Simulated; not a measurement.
# Bi4Eu2, PBE: a self-consistent calculation at fixed positions

Program: an electronic-structure code (development build), plane waves with its own PAW datasets. The cell is a known structure type with other elements put in, then strained and with its atoms displaced. It was generated, and needn't be a real material.

## Input

Lengths are in Å, energies in eV and positions fractional. Keys for the starting density, mixing and convergence are left out.

```yaml
crystal:
  lattice:
    - [-0.03934, 4.693828, 4.761602]
    - [4.746012, -0.015801, 4.738062]
    - [4.75519, 4.679466, -0.024978]
  atoms:
    - { symbol: Bi, position: [0.645711, 0.632169, 0.622454] }
    - { symbol: Bi, position: [0.142144, 0.638824, 0.629724] }
    - { symbol: Bi, position: [0.612683, 0.632507, 0.115153] }
    - { symbol: Bi, position: [0.626495, 0.106902, 0.638752] }
    - { symbol: Eu, position: [0.996473, 0.00546, 0.977688] }
    - { symbol: Eu, position: [0.249467, 0.251791, 0.24692] }
kpoints:
  mp_grid: { grid: [3, 4, 4], shift: [0.5, 0.0, 0.0] }
magnetization:
  spin_polarized: false
scf:
  occupations: { method: fermi_dirac }
  lower_state_search: "off"
hamiltonian:
  pseudopotentials: { kind: paw }
  xc: pbe
basis:
  ecutwfc: 420
```

## Result

- Free energy: -67107.6003 eV per cell, -11184.6001 eV per atom (its zero depends on the PAW datasets)
- Energy extrapolated to zero smearing: -67106.6469 eV per cell
- Valence electrons: 94
- k-points at the start of the run: 26
- Spin: not polarised

Electrons near each atom are the smooth valence density's integral over a sphere (radii in Å: Bi 1.40, Eu 1.40). The spheres may overlap, only waves up to 11 Å⁻¹ are summed, and the values aren't ionic charges.

| Atom | Electrons |
|---|---|
| Bi 1 | 12.81 |
| Bi 2 | 12.80 |
| Bi 3 | 12.80 |
| Bi 4 | 12.81 |
| Eu 5 | 14.67 |
| Eu 6 | 14.66 |

Long-wave Fourier components of the smooth valence density, as its integral over the cell times exp(-iG·r), in electrons:

| h k l | d, Å | Re | Im |
|---|---|---|---|
| 1 0 0 | 5.505 | -3.62 | 3.19 |
| 0 0 1 | 5.483 | -1.81 | 6.65 |
| 0 1 0 | 5.469 | -1.01 | 5.37 |
| 1 1 1 | 5.445 | -3.07 | -1.78 |
| 0 1 1 | 4.770 | -2.19 | 1.35 |
| 1 1 0 | 4.762 | -0.60 | -0.14 |
| 1 0 1 | 4.694 | -2.53 | 1.73 |
| 1 0 -1 | 3.387 | 21.0 | -1.50 |
| 1 -1 0 | 3.357 | 20.9 | 2.34 |
| 1 2 1 | 3.353 | 20.8 | -0.65 |
| 0 1 -1 | 3.344 | 21.0 | -3.98 |
| 2 1 1 | 3.343 | 21.5 | 8.69 |
| 1 1 2 | 3.335 | 20.4 | 0.24 |
| 1 -1 -1 | 2.885 | 19.3 | 20.0 |

This state isn't known to be the ground state.
